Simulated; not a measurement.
# Cd2Bi2Sr2, a composed functional: a self-consistent calculation at fixed positions

Program: an electronic-structure code (development build), plane waves with its own PAW datasets. The cell is a known structure type with other elements put in, at an estimated volume. It was generated, and needn't be a real material.

## Input

Lengths are in Å, energies in eV and positions fractional. Keys for the starting density, mixing and convergence are left out.

```yaml
crystal:
  lattice:
    - [2.487881, 4.309134, 0.0]
    - [-2.487881, 4.309134, 0.0]
    - [0.0, 0.0, 8.914995]
  atoms:
    - { symbol: Cd, position: [0.0, 0.0, 0.0] }
    - { symbol: Cd, position: [0.0, 0.0, 0.5] }
    - { symbol: Bi, position: [0.3333, 0.3334, 0.75] }
    - { symbol: Bi, position: [0.6666, 0.6667, 0.25] }
    - { symbol: Sr, position: [0.3333, 0.3334, 0.25] }
    - { symbol: Sr, position: [0.6666, 0.6667, 0.75] }
kpoints:
  mp_grid: { grid: [4, 4, 2], shift: [0.0, 0.0, 0.0] }
magnetization:
  spin_polarized: false
scf:
  occupations: { method: methfessel_paxton, width: 0.0115 }
  lower_state_search: "off"
hamiltonian:
  pseudopotentials: { kind: paw }
  xc: { exchange: { b88: 0.35, slater: 0.65 }, correlation: vwn5 }
basis:
  ecutwfc: 420
```

## Result

- Free energy: -47873.6179 eV per cell, -7978.9363 eV per atom (its zero depends on the PAW datasets)
- Energy extrapolated to zero smearing: -47873.6177 eV per cell
- Valence electrons: 90
- k-points at the start of the run: 14
- Spin: not polarised

Electrons near each atom are the smooth valence density's integral over a sphere (radii in Å: Cd 1.40, Bi 1.40, Sr 1.40). The spheres may overlap, only waves up to 11 Å⁻¹ are summed, and the values aren't ionic charges.

| Atom | Electrons |
|---|---|
| Cd 1 | 18.63 |
| Cd 2 | 18.63 |
| Bi 3 | 13.09 |
| Bi 4 | 13.09 |
| Sr 5 | 8.23 |
| Sr 6 | 8.23 |

Long-wave Fourier components of the smooth valence density, as its integral over the cell times exp(-iG·r), in electrons:

| h k l | d, Å | Re | Im |
|---|---|---|---|
| 0 0 2 | 4.457 | -2.72 | 0.00 |
| 0 1 0 | 4.309 | 15.2 | 0.01 |
| 1 0 0 | 4.309 | 15.2 | -0.01 |
| 1 1 0 | 4.309 | 15.3 | 0.00 |
| 0 1 1 | 3.880 | 7.10 | 0.00 |
| 0 1 -1 | 3.880 | -7.10 | 0.00 |
| 1 0 1 | 3.880 | 7.10 | 0.00 |
| 1 0 -1 | 3.880 | -7.10 | 0.00 |
| 1 1 1 | 3.880 | -7.10 | 0.00 |
| 1 1 -1 | 3.880 | 7.10 | 0.00 |
| 0 1 2 | 3.098 | 40.5 | 0.00 |
| 0 1 -2 | 3.098 | 40.5 | 0.00 |
| 1 0 2 | 3.098 | 40.5 | 0.00 |
| 1 0 -2 | 3.098 | 40.5 | 0.00 |

This state isn't known to be the ground state.
